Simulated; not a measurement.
# P3Ag3Ca3, PBE0: a self-consistent calculation at fixed positions

Program: an electronic-structure code (development build), plane waves with its own PAW datasets. The cell is strained, with displaced atoms. It was generated, and needn't be a real material. It carries a charge of -1 e.

## Input

Lengths are in Å, energies in eV and positions fractional. Keys for the starting density, mixing and convergence are left out.

```yaml
crystal:
  lattice:
    - [6.851039, 0.001215, 0.088221]
    - [-3.424467, 5.999398, -0.045436]
    - [0.052269, -0.000907, 4.117949]
  atoms:
    - { symbol: P, position: [0.357937, 0.684597, 0.018577] }
    - { symbol: P, position: [0.626131, 0.312506, 0.033613] }
    - { symbol: Ag, position: [0.230297, 0.034898, 0.930058] }
    - { symbol: Ag, position: [0.765035, 0.746947, 0.97491] }
    - { symbol: Ag, position: [0.040437, 0.268613, 0.99098] }
    - { symbol: Ca, position: [0.595325, 0.980783, 0.529889] }
    - { symbol: Ca, position: [0.407876, 0.385835, 0.581227] }
    - { symbol: Ca, position: [0.97508, 0.524993, 0.55033] }
    - { symbol: P, position: [0.944191, 0.960978, 0.554655] }
kpoints:
  mp_grid: { grid: [2, 2, 3], shift: [0, 0, 0] }
magnetization:
  spin_polarized: false
scf:
  occupations: { method: fermi_dirac, width: 0.0206 }
hamiltonian:
  pseudopotentials: { kind: paw }
  xc: pbe0
total_charge: -1
basis:
  ecutwfc: 420
```

## Result

The hybrid ran on the mesh above. Its free energy and density were then corrected to a 3×3×5 mesh, by adding the change that a PBE run showed between the two meshes.

- Free energy: -30493.1753 eV per cell, -3388.1306 eV per atom (its zero depends on the PAW datasets)
- Valence electrons: 103
- k-points at the start of the run: 8
- Spin: not polarised

Electrons near each atom are the smooth valence density's integral over a sphere (radii in Å: P 1.39, Ag 1.40, Ca 1.40). The spheres may overlap, only waves up to 11 Å⁻¹ are summed, and the values aren't ionic charges.

| Atom | Electrons |
|---|---|
| P 1 | 4.64 |
| P 2 | 4.73 |
| Ag 3 | 18.45 |
| Ag 4 | 18.48 |
| Ag 5 | 18.37 |
| Ca 6 | 8.74 |
| Ca 7 | 8.77 |
| Ca 8 | 8.57 |
| P 9 | 5.05 |

Long-wave Fourier components of the smooth valence density, as the integral over the cell of the density times exp(-iG·r), in electrons:

| h k l | d, Å | Re | Im |
|---|---|---|---|
| 0 1 0 | 6.000 | 8.79 | -5.85 |
| 1 0 0 | 5.949 | 12.8 | -1.70 |
| 1 -1 0 | 5.948 | 19.5 | 0.99 |
| 0 0 1 | 4.117 | 27.2 | 16.7 |
| 1 1 0 | 3.455 | -23.7 | -15.0 |
| 1 -2 0 | 3.454 | -3.75 | -13.0 |
| 2 -1 0 | 3.425 | -7.16 | 9.92 |
| 1 -1 1 | 3.421 | 25.1 | 4.26 |
| 1 0 1 | 3.421 | 19.2 | -3.35 |
| 0 1 -1 | 3.395 | 8.98 | -5.02 |
| 0 1 1 | 3.394 | 11.1 | 2.15 |
| 1 0 -1 | 3.351 | 10.3 | -5.88 |
| 1 -1 -1 | 3.350 | 15.2 | -6.92 |
| 0 2 0 | 3.000 | -2.95 | 3.18 |

This state isn't known to be the ground state.
